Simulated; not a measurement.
# O3SrHf, r2SCAN: a self-consistent calculation at fixed positions

Program: an electronic-structure code (development build), plane waves with its own PAW datasets. The cell is strained, with displaced atoms. It was generated, and needn't be a real material.

## Input

Lengths are in Å, energies in eV and positions fractional. Keys for the starting density, mixing and convergence are left out.

```yaml
crystal:
  lattice:
    - [4.220627, 0.003285, -0.005504]
    - [0.003285, 4.224006, 0.006159]
    - [-0.005504, 0.006159, 4.226026]
  atoms:
    - { symbol: O, position: [0.509417, 0.969347, 0.984293] }
    - { symbol: O, position: [0.970493, 0.516422, 0.048397] }
    - { symbol: O, position: [0.996281, 0.000802, 0.513163] }
    - { symbol: Sr, position: [0.498446, 0.479993, 0.507263] }
    - { symbol: Hf, position: [0.978811, 0.029532, 0.944229] }
kpoints:
  mp_grid: { grid: [4, 4, 4], shift: [0.5, 0.5, 0.5] }
magnetization:
  spin_polarized: false
scf:
  occupations: { method: cold, width: 0.2696 }
  lower_state_search: "off"
hamiltonian:
  pseudopotentials: { kind: paw }
  xc: r2scan
basis:
  ecutwfc: 500
```

## Result

- Free energy: -21003.1264 eV per cell, -4200.6253 eV per atom (its zero depends on the PAW datasets)
- Energy extrapolated to zero smearing: -21003.1264 eV per cell
- Valence electrons: 54
- k-points at the start of the run: 32
- Spin: not polarised

Electrons near each atom are the smooth valence density's integral over a sphere (radii in Å: O 0.95, Sr 1.40, Hf 1.40). The spheres may overlap, only waves up to 11 Å⁻¹ are summed, and the values aren't ionic charges.

| Atom | Electrons |
|---|---|
| O 1 | 5.74 |
| O 2 | 5.71 |
| O 3 | 5.83 |
| Sr 4 | 7.93 |
| Hf 5 | 24.60 |

Long-wave Fourier components of the smooth valence density, as the integral over the cell of the density times exp(-iG·r), in electrons:

| h k l | d, Å | Re | Im |
|---|---|---|---|
| 0 0 1 | 4.226 | 18.2 | 6.73 |
| 0 1 0 | 4.224 | 19.2 | -3.04 |
| 1 0 0 | 4.221 | 19.3 | 4.12 |
| 0 1 1 | 2.992 | 17.3 | 6.78 |
| 1 0 -1 | 2.990 | 16.5 | -1.09 |
| 1 1 0 | 2.988 | 17.3 | -1.20 |
| 1 -1 0 | 2.983 | 16.7 | 4.88 |
| 0 1 -1 | 2.983 | 14.9 | -8.94 |
| 1 0 1 | 2.982 | 15.3 | 7.45 |
| 1 -1 -1 | 2.442 | 0.73 | -1.50 |
| 1 1 1 | 2.440 | -0.60 | 4.30 |
| 1 1 -1 | 2.439 | -1.00 | -8.48 |
| 1 -1 1 | 2.433 | -3.26 | 10.7 |
| 0 0 2 | 2.113 | 21.7 | 6.30 |

This state isn't known to be the ground state.
